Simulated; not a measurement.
# Ce2Pd6B2, r2SCAN +U: a self-consistent calculation at fixed positions

Program: an electronic-structure code (development build), plane waves with its own PAW datasets. The cell matches entry 1511029 of the Crystallography Open Database, at 1.005 times its volume per atom.

## Input

Lengths are in Å, energies in eV and positions fractional. Keys for the starting density, mixing and convergence are left out.

```yaml
crystal:
  lattice:
    - [4.21159001, 4.21159001, 0.0]
    - [0.0, 4.21159001, 4.21159001]
    - [4.21159001, 0.0, 4.21159001]
  atoms:
    - { symbol: Ce, position: [0.0, 0.0, 0.0], spin: -2.0 }
    - { symbol: Ce, position: [0.5, 0.5, 0.5], spin: 2.0 }
    - { symbol: Pd, position: [0.0, 0.5, 0.0], spin: 0.72 }
    - { symbol: Pd, position: [0.5, 0.0, 0.5], spin: 0.72 }
    - { symbol: Pd, position: [0.0, 0.0, 0.5], spin: 0.72 }
    - { symbol: Pd, position: [0.5, 0.5, 0.0], spin: 0.72 }
    - { symbol: Pd, position: [0.0, 0.5, 0.5], spin: -0.72 }
    - { symbol: Pd, position: [0.5, 0.0, 0.0], spin: 0.72 }
    - { symbol: B, position: [0.25, 0.25, 0.25], spin: 0.6 }
    - { symbol: B, position: [0.75, 0.75, 0.75], spin: 0.6 }
kpoints:
  mp_grid: { grid: [4, 4, 4], shift: [0.0, 0.0, 0.0] }
magnetization:
  spin_polarized: true
scf:
  occupations: { method: gaussian, width: 0.1686 }
  lower_state_search: "off"
hamiltonian:
  pseudopotentials: { kind: paw }
  xc: r2scan
  hubbard:
    projectors: all-electron-ortho-atomic
    sites: [{ species: Ce, l: f, u_eff: 2.75 }]
basis:
  ecutwfc: 500
```

## Result

- Free energy: -55410.7403 eV per cell, -5541.0740 eV per atom (its zero depends on the PAW datasets)
- Valence electrons: 138
- Spin: collinear
- Total spin moment of the cell: about 0.0 μB

Electrons near each atom are the smooth valence density's integral over a sphere (radii in Å: Ce 1.40, Pd 1.40, B 1.15). The spheres may overlap, only waves up to 11 Å⁻¹ are summed, and the values aren't ionic charges. The spin moments are the program's own, from other spheres that don't overlap.

| Atom | Electrons | Spin moment, μB |
|---|---|---|
| Ce 1 | 9.45 | -0.98 |
| Ce 2 | 9.45 | 0.98 |
| Pd 3 | 17.69 | 0.00 |
| Pd 4 | 17.69 | 0.00 |
| Pd 5 | 17.69 | 0.00 |
| Pd 6 | 17.69 | 0.00 |
| Pd 7 | 17.69 | 0.00 |
| Pd 8 | 17.69 | 0.00 |
| B 9 | 3.29 | 0.00 |
| B 10 | 3.29 | 0.00 |

Long-wave Fourier components of the smooth valence density, as its integral over the cell times exp(-iG·r), in electrons:

| h k l | d, Å | Re | Im |
|---|---|---|---|
| 0 1 1 | 4.212 | -18.4 | 0.00 |
| 1 0 1 | 4.212 | -18.4 | 0.00 |
| 1 1 0 | 4.212 | -18.4 | 0.00 |
| 0 1 -1 | 2.978 | -11.6 | 0.00 |
| 1 0 -1 | 2.978 | -11.5 | 0.00 |
| 1 1 2 | 2.978 | -11.5 | 0.00 |
| 1 2 1 | 2.978 | -11.5 | 0.00 |
| 1 -1 0 | 2.978 | -11.5 | 0.00 |
| 2 1 1 | 2.978 | -11.6 | 0.00 |
| 0 0 2 | 2.432 | 61.4 | 0.00 |
| 0 2 0 | 2.432 | 61.4 | 0.00 |
| 2 0 0 | 2.432 | 61.4 | 0.00 |
| 2 2 2 | 2.432 | 61.4 | 0.00 |
| 0 2 2 | 2.106 | 52.6 | 0.00 |

This state isn't known to be the ground state. An open f shell has many self-consistent states, and a run often ends in a higher one.
